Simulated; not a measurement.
# ErBrBi2O4, PBE: a self-consistent calculation at fixed positions

Program: an electronic-structure code (development build), plane waves with its own PAW datasets. The cell is a known structure type with other elements put in, at an estimated volume. It was generated, and needn't be a real material.

## Input

Lengths are in Å, energies in eV and positions fractional. Keys for the starting density, mixing and convergence are left out.

```yaml
crystal:
  lattice:
    - [3.86129528, 0.0, 0.0]
    - [0.0, 3.86129528, 0.0]
    - [0.0, 0.0, 9.11787352]
  atoms:
    - { symbol: Er, position: [0.0, 0.0, 0.0], spin: 3.0 }
    - { symbol: Br, position: [0.0, 0.0, 0.5] }
    - { symbol: Bi, position: [0.5, 0.5, 0.7277] }
    - { symbol: Bi, position: [0.5, 0.5, 0.2723] }
    - { symbol: O, position: [0.5, 0.0, 0.85] }
    - { symbol: O, position: [0.0, 0.5, 0.85] }
    - { symbol: O, position: [0.5, 0.0, 0.15] }
    - { symbol: O, position: [0.0, 0.5, 0.15] }
kpoints:
  mp_grid: { grid: [5, 5, 2], shift: [0.5, 0.5, 0.0] }
magnetization:
  spin_polarized: true
scf:
  occupations: { method: fermi_dirac }
hamiltonian:
  pseudopotentials: { kind: paw }
  xc: pbe
basis:
  ecutwfc: 420
```

## Result

- Free energy: -41938.4467 eV per cell, -5242.3058 eV per atom (its zero depends on the PAW datasets)
- Energy extrapolated to zero smearing: -41938.4423 eV per cell
- Valence electrons: 83
- k-points at the start of the run: 26 (the crystal's symmetry wasn't imposed)
- Spin: collinear
- Total spin moment of the cell: about 3.0 μB

Electrons near each atom are the smooth valence density's integral over a sphere (radii in Å: Er 1.40, Br 1.40, Bi 1.40, O 0.95). The spheres may overlap, only waves up to 11 Å⁻¹ are summed, and the values aren't ionic charges. The spin moments are the program's own, from other spheres that don't overlap.

| Atom | Electrons | Spin moment, μB |
|---|---|---|
| Er 1 | 19.94 | 2.87 |
| Br 2 | 6.08 | 0.00 |
| Bi 3 | 12.75 | 0.00 |
| Bi 4 | 12.75 | 0.00 |
| O 5 | 5.70 | 0.02 |
| O 6 | 5.70 | 0.03 |
| O 7 | 5.70 | 0.02 |
| O 8 | 5.70 | 0.03 |

Long-wave Fourier components of the smooth valence density, as its integral over the cell times exp(-iG·r), in electrons:

| h k l | d, Å | Re | Im |
|---|---|---|---|
| 0 0 1 | 9.118 | 24.2 | 0.00 |
| 0 0 2 | 4.559 | -4.92 | 0.00 |
| 0 1 0 | 3.861 | 1.31 | 0.00 |
| 1 0 0 | 3.861 | 1.31 | 0.00 |
| 0 1 1 | 3.556 | 14.9 | 0.00 |
| 0 1 -1 | 3.556 | 14.9 | 0.00 |
| 1 0 1 | 3.556 | 14.9 | 0.00 |
| 1 0 -1 | 3.556 | 14.9 | 0.00 |
| 0 0 3 | 3.039 | 0.78 | 0.00 |
| 0 1 2 | 2.946 | 31.8 | 0.00 |
| 0 1 -2 | 2.946 | 31.8 | 0.00 |
| 1 0 2 | 2.946 | 31.8 | 0.00 |
| 1 0 -2 | 2.946 | 31.8 | 0.00 |
| 1 1 0 | 2.730 | 13.0 | 0.00 |

This state isn't known to be the ground state. An open f shell has many self-consistent states, and a run often ends in a higher one.
